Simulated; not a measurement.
# Tm2Tl2, PBE +U: a self-consistent calculation at fixed positions

Program: an electronic-structure code (development build), plane waves with its own PAW datasets. The cell matches entry 1527556 of the Crystallography Open Database, at 0.971 times its volume per atom.

## Input

Lengths are in Å, energies in eV and positions fractional. Keys for the starting density, mixing and convergence are left out.

```yaml
crystal:
  lattice:
    - [3.67469319, 0.0, 0.0]
    - [0.0, 7.34938637, 0.0]
    - [0.0, 0.0, 3.67469319]
  atoms:
    - { symbol: Tm, position: [0.5, 0.25, 0.5], spin: 2.0 }
    - { symbol: Tm, position: [0.5, 0.75, 0.5], spin: 2.0 }
    - { symbol: Tl, position: [0.0, 0.0, 0.0] }
    - { symbol: Tl, position: [0.0, 0.5, 0.0] }
kpoints:
  mp_grid: { grid: [5, 3, 5], shift: [0.0, 0.5, 0.0] }
magnetization:
  spin_polarized: true
scf:
  occupations: { method: cold, width: 0.2667 }
hamiltonian:
  pseudopotentials: { kind: paw }
  xc: pbe
  hubbard:
    projectors: all-electron-ortho-atomic
    sites: [{ species: Tm, l: f, u_eff: 4.75 }]
basis:
  ecutwfc: 420
```

## Result

- Free energy: -48711.6084 eV per cell, -12177.9021 eV per atom (its zero depends on the PAW datasets)
- Energy extrapolated to zero smearing: -48711.6111 eV per cell
- Valence electrons: 72
- k-points at the start of the run: 38 (the crystal's symmetry wasn't imposed)
- Spin: collinear
- Total spin moment of the cell: about 2.1 μB

Electrons near each atom are the smooth valence density's integral over a sphere (radii in Å: Tm 1.40, Tl 1.40). The spheres may overlap, only waves up to 11 Å⁻¹ are summed, and the values aren't ionic charges. The spin moments are the program's own, from other spheres that don't overlap.

| Atom | Electrons | Spin moment, μB |
|---|---|---|
| Tm 1 | 21.04 | 1.03 |
| Tm 2 | 21.04 | 1.03 |
| Tl 3 | 11.43 | 0.01 |
| Tl 4 | 11.43 | 0.01 |

Long-wave Fourier components of the smooth valence density, as its integral over the cell times exp(-iG·r), in electrons:

| h k l | d, Å | Re | Im |
|---|---|---|---|
| 0 0 1 | 3.675 | -18.3 | 0.00 |
| 1 0 0 | 3.675 | -18.3 | 0.00 |
| 0 2 0 | 3.675 | -18.3 | 0.00 |
| 1 0 1 | 2.598 | 40.6 | 0.00 |
| 1 0 -1 | 2.598 | 40.6 | 0.00 |
| 0 2 1 | 2.598 | 40.5 | 0.00 |
| 0 2 -1 | 2.598 | 40.5 | 0.00 |
| 1 2 0 | 2.598 | 40.5 | 0.00 |
| 1 -2 0 | 2.598 | 40.5 | 0.00 |
| 1 2 1 | 2.122 | -16.6 | 0.00 |
| 1 2 -1 | 2.122 | -16.6 | 0.00 |
| 1 -2 1 | 2.122 | -16.6 | 0.00 |
| 1 -2 -1 | 2.122 | -16.6 | 0.00 |
| 0 0 2 | 1.837 | 27.8 | 0.00 |

This state isn't known to be the ground state. An open f shell has many self-consistent states, and a run often ends in a higher one.
